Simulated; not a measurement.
# B, a composed functional: a self-consistent calculation at fixed positions

Program: an electronic-structure code (development build), plane waves with its own PAW datasets. The system is an isolated atom, molecule or cluster in a periodic box.

## Input

Lengths are in Å, energies in eV and positions fractional. Keys for the starting density, mixing and convergence are left out.

```yaml
crystal:
  lattice:
    - [10.511744, 0.0, 0.0]
    - [0.0, 10.527666, 0.0]
    - [0.0, 0.0, 10.43674]
  atoms:
    - { symbol: B, position: [0.5, 0.5, 0.5], spin: 2.0 }
kpoints:
  mp_grid: { grid: [1, 1, 1], shift: [0.0, 0.0, 0.0] }
magnetization:
  spin_polarized: true
scf:
  occupations: { method: fermi_dirac }
hamiltonian:
  pseudopotentials: { kind: paw }
  xc: { exchange: { rpw86: 0.14, rpbe: 0.86 }, correlation: lda }
basis:
  ecutwfc: 420
total_charge: -1
```

## Result

- Free energy: -158.6701 eV per cell, -158.6701 eV per atom (its zero depends on the PAW datasets)
- Energy extrapolated to zero smearing: -158.5716 eV per cell
- Valence electrons: 4
- k-points at the start of the run: 1 (the crystal's symmetry wasn't imposed)
- Spin: collinear
- Total spin moment of the cell: about 1.7 μB

Electrons near each atom are the smooth valence density's integral over a sphere (radii in Å: B 1.15). The spheres may overlap, only waves up to 11 Å⁻¹ are summed, and the values aren't ionic charges. The spin moments are the program's own, from other spheres that don't overlap.

| Atom | Electrons | Spin moment, μB |
|---|---|---|
| B 1 | 2.02 | 1.73 |

Long-wave Fourier components of the smooth valence density, as its integral over the cell times exp(-iG·r), in electrons:

| h k l | d, Å | Re | Im |
|---|---|---|---|
| 0 1 0 | 10.528 | -3.21 | 0.00 |
| 1 0 0 | 10.512 | -3.22 | 0.00 |
| 0 0 1 | 10.437 | -3.24 | 0.00 |
| 1 1 0 | 7.439 | 3.02 | 0.00 |
| 1 -1 0 | 7.439 | 2.92 | 0.00 |
| 0 1 1 | 7.412 | 2.93 | 0.00 |
| 0 1 -1 | 7.412 | 3.06 | 0.00 |
| 1 0 1 | 7.406 | 2.92 | 0.00 |
| 1 0 -1 | 7.406 | 3.09 | 0.00 |
| 1 1 1 | 6.058 | -2.55 | 0.00 |
| 1 1 -1 | 6.058 | -2.80 | 0.00 |
| 1 -1 1 | 6.058 | -2.58 | 0.00 |
| 1 -1 -1 | 6.058 | -2.60 | 0.00 |
| 0 2 0 | 5.264 | 2.37 | 0.00 |

This state isn't known to be the ground state.
